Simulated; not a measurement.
# OAs2Y4, PBEsol: a self-consistent calculation at fixed positions

Program: an electronic-structure code (development build), plane waves with its own PAW datasets. The cell is a known structure type with other elements put in, then strained and with its atoms displaced. It was generated, and needn't be a real material.

## Input

Lengths are in Å, energies in eV and positions fractional. Keys for the starting density, mixing and convergence are left out.

```yaml
crystal:
  lattice:
    - [0.057987, 4.788447, -0.063205]
    - [4.571226, 0.057987, -0.071951]
    - [2.436166, 2.530001, -7.917382]
  atoms:
    - { symbol: O, position: [0.542051, 0.482272, 0.993551] }
    - { symbol: As, position: [0.163285, 0.130896, 0.718704] }
    - { symbol: As, position: [0.833952, 0.872296, 0.285786] }
    - { symbol: "Y", position: [0.370451, 0.300101, 0.344453] }
    - { symbol: "Y", position: [0.689385, 0.649596, 0.640696] }
    - { symbol: "Y", position: [0.476523, 0.00225, 0.012357] }
    - { symbol: "Y", position: [0.992283, 0.505124, 0.001472] }
kpoints:
  mp_grid: { grid: [4, 4, 3], shift: [0.5, 0.5, 0.0] }
magnetization:
  spin_polarized: false
scf:
  occupations: { method: fermi_dirac }
  lower_state_search: "off"
hamiltonian:
  pseudopotentials: { kind: paw }
  xc: pbesol
basis:
  ecutwfc: 420
```

## Result

- Free energy: -25374.5192 eV per cell, -3624.9313 eV per atom (its zero depends on the PAW datasets)
- Energy extrapolated to zero smearing: -25374.4075 eV per cell
- Valence electrons: 80
- k-points at the start of the run: 24
- Spin: not polarised

Electrons near each atom are the smooth valence density's integral over a sphere (radii in Å: O 0.95, As 1.40, Y 1.40). The spheres may overlap, only waves up to 11 Å⁻¹ are summed, and the values aren't ionic charges.

| Atom | Electrons |
|---|---|
| O 1 | 5.66 |
| As 2 | 13.98 |
| As 3 | 14.05 |
| Y 4 | 8.83 |
| Y 5 | 8.77 |
| Y 6 | 9.05 |
| Y 7 | 9.03 |

Long-wave Fourier components of the smooth valence density, as its integral over the cell times exp(-iG·r), in electrons:

| h k l | d, Å | Re | Im |
|---|---|---|---|
| 0 0 1 | 7.845 | 7.61 | -1.08 |
| 1 0 1 | 4.612 | 7.96 | 1.63 |
| 1 0 0 | 4.545 | -0.33 | 2.27 |
| 0 1 1 | 4.423 | 2.36 | -2.85 |
| 0 1 0 | 4.351 | 5.14 | -1.71 |
| 0 0 2 | 3.922 | -6.56 | -0.52 |
| 1 0 2 | 3.578 | -11.2 | 0.36 |
| 0 1 2 | 3.494 | -13.7 | 2.13 |
| 1 0 -1 | 3.486 | -13.6 | -2.88 |
| 0 1 -1 | 3.389 | -11.8 | 1.42 |
| 1 1 1 | 3.345 | 26.0 | -1.05 |
| 1 -1 0 | 3.265 | 24.4 | -6.65 |
| 1 1 2 | 3.124 | -16.9 | -0.60 |
| 1 1 0 | 3.033 | -17.0 | -1.30 |

This state isn't known to be the ground state.
